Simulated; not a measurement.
# Bi8Rh4, PBE: a self-consistent calculation at fixed positions

Program: an electronic-structure code (development build), plane waves with its own PAW datasets. The cell is strained, with displaced atoms. It was generated, and needn't be a real material.

## Input

Lengths are in Å, energies in eV and positions fractional. Keys for the starting density, mixing and convergence are left out.

```yaml
crystal:
  lattice:
    - [6.83339, -0.000478, 0.000934]
    - [-1.939073, 6.856897, -0.000243]
    - [-1.332308, -2.273542, 6.658349]
  atoms:
    - { symbol: Bi, position: [0.225952, 0.666693, 0.021484] }
    - { symbol: Bi, position: [0.810922, 0.284116, 0.981571] }
    - { symbol: Bi, position: [0.25995, 0.197802, 0.964518] }
    - { symbol: Bi, position: [0.793276, 0.845096, 0.025953] }
    - { symbol: Bi, position: [0.290091, 0.008757, 0.475184] }
    - { symbol: Bi, position: [0.753881, 0.926781, 0.535109] }
    - { symbol: Bi, position: [0.285377, 0.531151, 0.484531] }
    - { symbol: Bi, position: [0.767097, 0.464946, 0.553645] }
    - { symbol: Rh, position: [0.453737, 0.864145, 0.790878] }
    - { symbol: Rh, position: [0.561808, 0.131155, 0.262709] }
    - { symbol: Rh, position: [0.479544, 0.429485, 0.803491] }
    - { symbol: Rh, position: [0.566628, 0.579422, 0.235733] }
kpoints:
  mp_grid: { grid: [3, 3, 3], shift: [0.0, 0.5, 0.5] }
magnetization:
  spin_polarized: false
scf:
  occupations: { method: fermi_dirac }
  lower_state_search: "off"
hamiltonian:
  pseudopotentials: { kind: paw }
  xc: pbe
basis:
  ecutwfc: 420
```

## Result

- Free energy: -124784.3387 eV per cell, -10398.6949 eV per atom (its zero depends on the PAW datasets)
- Energy extrapolated to zero smearing: -124784.2334 eV per cell
- Valence electrons: 188
- k-points at the start of the run: 14
- Spin: not polarised

Electrons near each atom are the smooth valence density's integral over a sphere (radii in Å: Bi 1.40, Rh 1.40). The spheres may overlap, only waves up to 11 Å⁻¹ are summed, and the values aren't ionic charges.

| Atom | Electrons |
|---|---|
| Bi 1 | 12.79 |
| Bi 2 | 12.76 |
| Bi 3 | 12.88 |
| Bi 4 | 12.81 |
| Bi 5 | 12.81 |
| Bi 6 | 12.83 |
| Bi 7 | 12.87 |
| Bi 8 | 12.87 |
| Rh 9 | 16.29 |
| Rh 10 | 16.20 |
| Rh 11 | 16.26 |
| Rh 12 | 16.25 |

Long-wave Fourier components of the smooth valence density, as its integral over the cell times exp(-iG·r), in electrons:

| h k l | d, Å | Re | Im |
|---|---|---|---|
| 0 0 1 | 6.659 | 9.63 | 3.07 |
| 0 1 0 | 6.489 | -5.40 | 2.76 |
| 1 0 0 | 6.323 | -52.8 | 5.05 |
| 0 1 -1 | 5.648 | 0.31 | -2.58 |
| 1 -1 0 | 5.559 | 2.04 | 3.42 |
| 1 0 -1 | 5.381 | -5.19 | -2.76 |
| 1 -1 1 | 4.344 | -2.14 | 6.85 |
| 1 -1 -1 | 4.194 | 8.07 | 5.19 |
| 1 1 -1 | 4.092 | -5.29 | 3.86 |
| 1 0 1 | 4.062 | 12.2 | -1.83 |
| 0 1 1 | 4.040 | -3.30 | -5.87 |
| 1 1 0 | 3.918 | 6.75 | 1.43 |
| 0 1 -2 | 3.449 | -6.20 | -2.95 |
| 1 -2 0 | 3.386 | 8.52 | -4.65 |

This state isn't known to be the ground state.
